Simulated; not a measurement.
# Na4As8In4K8, a composed functional: a self-consistent calculation at fixed positions

Program: an electronic-structure code (development build), plane waves with its own PAW datasets. The cell is disordered. It was generated, and needn't be a real material.

## Input

Lengths are in Å, energies in eV and positions fractional. Keys for the starting density, mixing and convergence are left out.

```yaml
crystal:
  lattice:
    - [7.884869, -0.612961, 0.914715]
    - [1.058197, 10.777535, -0.52845]
    - [-0.109632, 2.413625, 9.110089]
  atoms:
    - { symbol: Na, position: [0.431979, 0.536468, 0.250417] }
    - { symbol: Na, position: [0.001682, 0.161541, 0.54892] }
    - { symbol: Na, position: [0.586899, 0.958351, 0.115717] }
    - { symbol: Na, position: [0.014533, 0.42117, 0.939723] }
    - { symbol: As, position: [0.736594, 0.876632, 0.532736] }
    - { symbol: As, position: [0.922618, 0.403304, 0.645704] }
    - { symbol: As, position: [0.547032, 0.683346, 0.49635] }
    - { symbol: As, position: [0.647239, 0.44569, 0.496188] }
    - { symbol: As, position: [0.684849, 0.53736, 0.781413] }
    - { symbol: As, position: [0.329768, 0.964595, 0.899958] }
    - { symbol: As, position: [0.394552, 0.456443, 0.937926] }
    - { symbol: As, position: [0.618052, 0.264668, 0.950994] }
    - { symbol: In, position: [0.957164, 0.669794, 0.523302] }
    - { symbol: In, position: [0.49481, 0.765905, 0.787216] }
    - { symbol: In, position: [0.754166, 0.616504, 0.039995] }
    - { symbol: In, position: [0.24953, 0.515499, 0.655512] }
    - { symbol: K, position: [0.159731, 0.79889, 0.199629] }
    - { symbol: K, position: [0.701193, 0.20075, 0.288143] }
    - { symbol: K, position: [0.398598, 0.221523, 0.661943] }
    - { symbol: K, position: [0.069494, 0.770941, 0.817088] }
    - { symbol: K, position: [0.344218, 0.944114, 0.486743] }
    - { symbol: K, position: [0.258443, 0.208304, 0.173817] }
    - { symbol: K, position: [0.961743, 0.099768, 0.932647] }
    - { symbol: K, position: [0.998905, 0.464839, 0.298476] }
kpoints:
  mp_grid: { grid: [3, 2, 2], shift: [0.0, 0.0, 0.5] }
magnetization:
  spin_polarized: false
scf:
  occupations: { method: fermi_dirac }
  lower_state_search: "off"
hamiltonian:
  pseudopotentials: { kind: paw }
  xc: { exchange: b88, correlation: pbe }
basis:
  ecutwfc: 420
```

## Result

- Free energy: -79694.3593 eV per cell, -3320.5983 eV per atom (its zero depends on the PAW datasets)
- Energy extrapolated to zero smearing: -79694.1396 eV per cell
- Valence electrons: 280
- k-points at the start of the run: 6
- Spin: not polarised

Electrons near each atom are the smooth valence density's integral over a sphere (radii in Å: Na 1.40, As 1.40, In 1.40, K 1.40). The spheres may overlap, only waves up to 11 Å⁻¹ are summed, and the values aren't ionic charges.

| Atom | Electrons |
|---|---|
| Na 1 | 8.24 |
| Na 2 | 8.25 |
| Na 3 | 8.20 |
| Na 4 | 8.30 |
| As 5 | 13.85 |
| As 6 | 13.95 |
| As 7 | 13.82 |
| As 8 | 13.87 |
| As 9 | 13.84 |
| As 10 | 13.90 |
| As 11 | 13.86 |
| As 12 | 13.82 |
| In 13 | 11.42 |
| In 14 | 11.37 |
| In 15 | 11.39 |
| In 16 | 11.40 |
| K 17 | 7.85 |
| K 18 | 7.85 |
| K 19 | 7.86 |
| K 20 | 7.87 |
| K 21 | 7.86 |
| K 22 | 7.86 |
| K 23 | 7.85 |
| K 24 | 7.89 |

Long-wave Fourier components of the smooth valence density, as the integral over the cell of the density times exp(-iG·r), in electrons:

| h k l | d, Å | Re | Im |
|---|---|---|---|
| 0 1 0 | 10.609 | -49.2 | 11.8 |
| 0 0 1 | 9.194 | -7.77 | 44.3 |
| 1 0 0 | 7.936 | -29.2 | 20.2 |
| 0 1 1 | 7.786 | 4.68 | -38.9 |
| 1 -1 0 | 6.361 | -0.91 | -11.6 |
| 1 1 0 | 6.349 | -2.87 | -32.5 |
| 0 1 -1 | 6.333 | 17.2 | -2.84 |
| 1 0 1 | 6.255 | -13.7 | -22.1 |
| 1 0 -1 | 5.787 | -12.8 | -17.2 |
| 1 1 1 | 5.748 | 28.9 | 7.62 |
| 1 -1 -1 | 5.386 | -9.31 | -19.1 |
| 0 2 0 | 5.304 | 20.8 | 10.0 |
| 1 -1 1 | 5.089 | -4.11 | -14.0 |
| 0 2 1 | 5.068 | -4.40 | 7.77 |

This state isn't known to be the ground state.
